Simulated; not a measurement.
# BeK4Sb2, r2SCAN: a self-consistent calculation at fixed positions

Program: an electronic-structure code (development build), plane waves with its own PAW datasets. The cell is a known structure type with other elements put in, at an estimated volume. It was generated, and needn't be a real material.

## Input

Lengths are in Å, energies in eV and positions fractional. Keys for the starting density, mixing and convergence are left out.

```yaml
crystal:
  lattice:
    - [2.881881, 4.991563, 0.0]
    - [-2.881881, 4.991563, 0.0]
    - [0.0, -3.327706, 8.725747]
  atoms:
    - { symbol: Be, position: [0.0, 0.0, 0.0] }
    - { symbol: K, position: [0.37615, 0.37615, 0.12845] }
    - { symbol: K, position: [0.62385, 0.62385, 0.87155] }
    - { symbol: Sb, position: [0.07985, 0.07985, 0.23955] }
    - { symbol: Sb, position: [0.92015, 0.92015, 0.76045] }
    - { symbol: K, position: [0.20833, 0.20833, 0.62499] }
    - { symbol: K, position: [0.79167, 0.79167, 0.37501] }
kpoints:
  mp_grid: { grid: [4, 4, 2], shift: [0.5, 0.5, 0.0] }
magnetization:
  spin_polarized: false
scf:
  occupations: { method: fermi_dirac }
  lower_state_search: "off"
hamiltonian:
  pseudopotentials: { kind: paw }
  xc: r2scan
basis:
  ecutwfc: 500
```

## Result

- Free energy: -19264.4770 eV per cell, -2752.0681 eV per atom (its zero depends on the PAW datasets)
- Energy extrapolated to zero smearing: -19264.4770 eV per cell
- Valence electrons: 68
- k-points at the start of the run: 12
- Spin: not polarised

Electrons near each atom are the smooth valence density's integral over a sphere (radii in Å: Be 1.31, K 1.40, Sb 1.40). The spheres may overlap, only waves up to 11 Å⁻¹ are summed, and the values aren't ionic charges.

| Atom | Electrons |
|---|---|
| Be 1 | 2.27 |
| K 2 | 7.84 |
| K 3 | 7.84 |
| Sb 4 | 13.36 |
| Sb 5 | 13.36 |
| K 6 | 7.85 |
| K 7 | 7.85 |

Long-wave Fourier components of the smooth valence density, as its integral over the cell times exp(-iG·r), in electrons:

| h k l | d, Å | Re | Im |
|---|---|---|---|
| 0 0 1 | 8.726 | 3.34 | 0.00 |
| 0 1 0 | 4.903 | 16.6 | 0.00 |
| 1 0 0 | 4.903 | 16.6 | 0.00 |
| 1 1 -1 | 4.903 | 16.6 | 0.00 |
| 0 1 -1 | 4.664 | 2.60 | 0.00 |
| 1 0 -1 | 4.664 | 2.60 | 0.00 |
| 1 1 0 | 4.664 | 2.60 | 0.00 |
| 0 0 2 | 4.363 | -22.6 | 0.00 |
| 0 1 1 | 3.969 | -14.5 | 0.00 |
| 1 0 1 | 3.969 | -14.5 | 0.00 |
| 1 1 -2 | 3.969 | -14.5 | 0.00 |
| 0 1 -2 | 3.613 | 4.03 | 0.00 |
| 1 0 -2 | 3.613 | 4.03 | 0.00 |
| 1 1 1 | 3.613 | 4.03 | 0.00 |

This state isn't known to be the ground state.
